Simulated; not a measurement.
# Cd2H4O4, r2SCAN: a self-consistent calculation at fixed positions

Program: an electronic-structure code (development build), plane waves with its own PAW datasets. The cell is a slab in vacuum. It was generated, and needn't be a real material.

## Input

Lengths are in Å, energies in eV and positions fractional. Keys for the starting density, mixing and convergence are left out.

```yaml
crystal:
  lattice:
    - [3.444086, 0.0, 0.0]
    - [1.644777, -5.91285, 0.0]
    - [0.0, 0.0, 21.04027698]
  atoms:
    - { symbol: Cd, position: [0.680681, 0.574089, 0.52218559] }
    - { symbol: Cd, position: [0.911255, 0.112853, 0.59577104] }
    - { symbol: H, position: [0.054032, 0.874105, 0.4799947] }
    - { symbol: H, position: [0.817527, 0.369937, 0.40398708] }
    - { symbol: H, position: [0.750841, 0.122406, 0.43918232] }
    - { symbol: O, position: [0.262043, 0.408995, 0.58585261] }
    - { symbol: O, position: [0.129695, 0.721156, 0.46144674] }
    - { symbol: O, position: [0.521294, 0.868044, 0.59601292] }
    - { symbol: H, position: [0.135219, 0.19126, 0.47773962] }
    - { symbol: O, position: [0.822015, 0.199041, 0.48234208] }
kpoints:
  mp_grid: { grid: [5, 3, 1], shift: [0.0, 0.0, 0.0] }
magnetization:
  spin_polarized: false
scf:
  occupations: { method: fermi_dirac }
  lower_state_search: "off"
hamiltonian:
  pseudopotentials: { kind: paw }
  xc: r2scan
efield:
  axis: 3
  dipole_correction: true
basis:
  ecutwfc: 500
```

## Result

- Free energy: -18866.1538 eV per cell, -1886.6154 eV per atom (its zero depends on the PAW datasets)
- Energy extrapolated to zero smearing: -18866.0514 eV per cell
- Valence electrons: 68
- k-points at the start of the run: 8
- Spin: not polarised

Electrons near each atom are the smooth valence density's integral over a sphere (radii in Å: Cd 1.40, H 0.66, O 0.95). The spheres may overlap, only waves up to 11 Å⁻¹ are summed, and the values aren't ionic charges.

| Atom | Electrons |
|---|---|
| Cd 1 | 18.60 |
| Cd 2 | 18.55 |
| H 3 | 1.04 |
| H 4 | 0.45 |
| H 5 | 0.78 |
| O 6 | 5.43 |
| O 7 | 5.75 |
| O 8 | 5.46 |
| H 9 | 0.81 |
| O 10 | 5.83 |

Long-wave Fourier components of the smooth valence density, as its integral over the cell times exp(-iG·r), in electrons:

| h k l | d, Å | Re | Im |
|---|---|---|---|
| 0 0 1 | 21.040 | -61.3 | 17.1 |
| 0 0 2 | 10.520 | 43.9 | -27.9 |
| 0 0 3 | 7.013 | -22.1 | 28.6 |
| 0 1 0 | 5.913 | -2.00 | -3.19 |
| 0 1 1 | 5.692 | 8.73 | 6.69 |
| 0 1 -1 | 5.692 | -0.67 | -3.54 |
| 0 0 4 | 5.260 | 3.28 | -20.0 |
| 0 1 2 | 5.154 | -16.7 | -4.80 |
| 0 1 -2 | 5.154 | -1.62 | 9.89 |
| 0 1 3 | 4.521 | 22.4 | -2.24 |
| 0 1 -3 | 4.521 | 7.57 | -12.5 |
| 0 0 5 | 4.208 | 7.26 | 6.14 |
| 0 1 4 | 3.930 | -23.1 | 11.8 |
| 0 1 -4 | 3.930 | -14.4 | 9.94 |

This state isn't known to be the ground state.
